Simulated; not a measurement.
# F4Ge, r2SCAN: a self-consistent calculation at fixed positions

Program: an electronic-structure code (development build), plane waves with its own PAW datasets. The cell is strained, with displaced atoms. It was generated, and needn't be a real material.

## Input

Lengths are in Å, energies in eV and positions fractional. Keys for the starting density, mixing and convergence are left out.

```yaml
crystal:
  lattice:
    - [-2.870409, 2.830402, 2.846033]
    - [2.777772, -2.786146, 2.709141]
    - [2.884756, 2.800493, -2.801778]
  atoms:
    - { symbol: F, position: [0.343381, 0.349623, 0.35288] }
    - { symbol: F, position: [0.650099, 0.993135, 0.994579] }
    - { symbol: F, position: [0.999242, 0.997015, 0.648371] }
    - { symbol: F, position: [0.004471, 0.638783, 0.000496] }
    - { symbol: Ge, position: [0.005947, 0.003715, 0.004863] }
kpoints:
  mp_grid: { grid: [5, 5, 5], shift: [0.0, 0.0, 0.5] }
magnetization:
  spin_polarized: false
scf:
  occupations: { method: fermi_dirac }
  lower_state_search: "off"
hamiltonian:
  pseudopotentials: { kind: paw }
  xc: r2scan
basis:
  ecutwfc: 500
```

## Result

- Free energy: -7542.8697 eV per cell, -1508.5739 eV per atom (its zero depends on the PAW datasets)
- Energy extrapolated to zero smearing: -7542.8697 eV per cell
- Valence electrons: 42
- k-points at the start of the run: 63
- Spin: not polarised

Electrons near each atom are the smooth valence density's integral over a sphere (radii in Å: F 0.96, Ge 1.40). The spheres may overlap, only waves up to 11 Å⁻¹ are summed, and the values aren't ionic charges.

| Atom | Electrons |
|---|---|
| F 1 | 6.79 |
| F 2 | 6.75 |
| F 3 | 6.75 |
| F 4 | 6.74 |
| Ge 5 | 15.27 |

Long-wave Fourier components of the smooth valence density, as the integral over the cell of the density times exp(-iG·r), in electrons:

| h k l | d, Å | Re | Im |
|---|---|---|---|
| 1 0 -1 | 4.031 | 15.8 | 0.29 |
| 0 0 1 | 4.003 | 15.5 | -0.09 |
| 1 0 0 | 3.985 | 15.9 | -0.67 |
| 1 -1 0 | 3.981 | 15.4 | 0.54 |
| 0 1 -1 | 3.922 | 15.2 | -0.05 |
| 0 1 0 | 3.900 | 15.2 | -0.13 |
| 1 -1 -1 | 2.830 | -3.64 | 0.58 |
| 1 -1 1 | 2.815 | -3.50 | -0.09 |
| 1 1 -1 | 2.776 | -3.07 | -0.66 |
| 2 -1 -1 | 2.329 | 5.07 | -11.1 |
| 1 0 -2 | 2.325 | 5.98 | 12.0 |
| 2 -1 0 | 2.316 | 5.57 | -12.1 |
| 2 0 -1 | 2.315 | 6.14 | -12.7 |
| 0 1 -2 | 2.300 | 5.47 | 11.7 |

This state isn't known to be the ground state.
